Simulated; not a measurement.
# La2Rh2Sb2, a composed functional: a self-consistent calculation at fixed positions

Program: an electronic-structure code (development build), plane waves with its own PAW datasets. The cell is a known structure type with other elements put in, then strained and with its atoms displaced. It was generated, and needn't be a real material.

## Input

Lengths are in Å, energies in eV and positions fractional. Keys for the starting density, mixing and convergence are left out.

```yaml
crystal:
  lattice:
    - [4.344392, -0.145537, 0.003803]
    - [-2.298235, 3.947676, -0.010279]
    - [0.00727, -0.018495, 8.367072]
  atoms:
    - { symbol: La, position: [0.009873, 0.956988, 0.999215] }
    - { symbol: La, position: [0.002927, 0.013764, 0.508719] }
    - { symbol: Rh, position: [0.38597, 0.719446, 0.245597] }
    - { symbol: Rh, position: [0.760213, 0.416119, 0.754951] }
    - { symbol: Sb, position: [0.385498, 0.661846, 0.74588] }
    - { symbol: Sb, position: [0.659297, 0.300572, 0.262102] }
kpoints:
  mp_grid: { grid: [5, 5, 2], shift: [0.5, 0.5, 0.0] }
magnetization:
  spin_polarized: false
scf:
  occupations: { method: fermi_dirac }
  lower_state_search: "off"
hamiltonian:
  pseudopotentials: { kind: paw }
  xc: { exchange: slater, correlation: pbe }
basis:
  ecutwfc: 420
```

## Result

- Free energy: -37039.8227 eV per cell, -6173.3038 eV per atom (its zero depends on the PAW datasets)
- Energy extrapolated to zero smearing: -37039.7440 eV per cell
- Valence electrons: 86
- k-points at the start of the run: 26
- Spin: not polarised

Electrons near each atom are the smooth valence density's integral over a sphere (radii in Å: La 1.40, Rh 1.40, Sb 1.40). The spheres may overlap, only waves up to 11 Å⁻¹ are summed, and the values aren't ionic charges.

| Atom | Electrons |
|---|---|
| La 1 | 8.22 |
| La 2 | 8.24 |
| Rh 3 | 16.49 |
| Rh 4 | 16.55 |
| Sb 5 | 13.59 |
| Sb 6 | 13.53 |

Long-wave Fourier components of the smooth valence density, as its integral over the cell times exp(-iG·r), in electrons:

| h k l | d, Å | Re | Im |
|---|---|---|---|
| 0 0 1 | 8.367 | -0.46 | 0.60 |
| 0 0 2 | 4.184 | -36.2 | 0.58 |
| 1 -1 0 | 3.894 | -10.9 | 1.20 |
| 0 1 0 | 3.869 | -11.2 | 6.17 |
| 1 0 0 | 3.681 | -11.1 | 5.74 |
| 1 -1 1 | 3.536 | 2.71 | 2.61 |
| 1 -1 -1 | 3.526 | -2.93 | -6.02 |
| 0 1 -1 | 3.517 | -0.07 | 12.5 |
| 0 1 1 | 3.506 | -0.26 | -7.58 |
| 1 0 -1 | 3.370 | 5.22 | -8.37 |
| 1 0 1 | 3.369 | -4.48 | 7.34 |
| 1 -1 2 | 2.856 | 27.0 | -4.32 |
| 0 1 -2 | 2.846 | 22.3 | -2.56 |
| 1 -1 -2 | 2.845 | 21.9 | -1.93 |

This state isn't known to be the ground state.
